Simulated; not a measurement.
# Cr2F4, PBE +U: a self-consistent calculation at fixed positions

Program: an electronic-structure code (development build), plane waves with its own PAW datasets. The cell matches entry 9009095 of the Crystallography Open Database, at 1.000 times its volume per atom.

## Input

Lengths are in Å, energies in eV and positions fractional. Keys for the starting density, mixing and convergence are left out.

```yaml
crystal:
  lattice:
    - [4.73229473, 0.0, 0.0]
    - [0.0, 4.71829386, 0.0]
    - [-0.39680471, 0.0, 3.4826869]
  atoms:
    - { symbol: Cr, position: [0.0, 0.0, 0.0] }
    - { symbol: Cr, position: [0.5, 0.5, 0.5] }
    - { symbol: F, position: [0.297, 0.297, 0.044] }
    - { symbol: F, position: [0.203, 0.797, 0.456] }
    - { symbol: F, position: [0.703, 0.703, 0.956] }
    - { symbol: F, position: [0.797, 0.203, 0.544] }
kpoints:
  mp_grid: { grid: [4, 4, 5], shift: [0.0, 0.0, 0.5] }
magnetization:
  spin_polarized: true
scf:
  occupations: { method: methfessel_paxton, width: 0.1152 }
hamiltonian:
  pseudopotentials: { kind: paw }
  xc: pbe
  hubbard:
    projectors: all-electron-ortho-atomic
    sites: [{ species: Cr, l: d, u_eff: 3.64 }]
basis:
  ecutwfc: 420
```

## Result

- Free energy: -9989.1330 eV per cell, -1664.8555 eV per atom (its zero depends on the PAW datasets)
- Energy extrapolated to zero smearing: -9989.1330 eV per cell
- Valence electrons: 56
- k-points at the start of the run: 42 (the crystal's symmetry wasn't imposed)
- Spin: collinear
- Total spin moment of the cell: about 0.0 μB

Electrons near each atom are the smooth valence density's integral over a sphere (radii in Å: Cr 1.40, F 0.96). The spheres may overlap, only waves up to 11 Å⁻¹ are summed, and the values aren't ionic charges. The spin moments are the program's own, from other spheres that don't overlap.

| Atom | Electrons | Spin moment, μB |
|---|---|---|
| Cr 1 | 13.33 | -3.08 |
| Cr 2 | 13.33 | 3.08 |
| F 3 | 6.76 | 0.01 |
| F 4 | 6.76 | -0.01 |
| F 5 | 6.76 | 0.01 |
| F 6 | 6.76 | -0.01 |

Long-wave Fourier components of the smooth valence density, as its integral over the cell times exp(-iG·r), in electrons:

| h k l | d, Å | Re | Im |
|---|---|---|---|
| 1 1 0 | 3.330 | 21.7 | 0.00 |
| 1 -1 0 | 3.330 | 21.7 | 0.00 |
| 1 0 -1 | 2.964 | 18.1 | 0.00 |
| 0 1 1 | 2.802 | 12.0 | 0.00 |
| 0 1 -1 | 2.802 | 12.0 | 0.00 |
| 1 0 1 | 2.658 | 6.27 | 0.00 |
| 1 1 -1 | 2.510 | -18.7 | 0.00 |
| 1 -1 -1 | 2.510 | 18.7 | 0.00 |
| 0 2 0 | 2.359 | 0.29 | 0.00 |
| 2 0 0 | 2.351 | 0.29 | 0.00 |
| 1 1 1 | 2.316 | -14.9 | 0.00 |
| 1 -1 1 | 2.316 | 14.9 | 0.00 |
| 1 2 0 | 2.109 | 9.10 | 0.00 |
| 1 -2 0 | 2.109 | -9.10 | 0.00 |

This state isn't known to be the ground state.
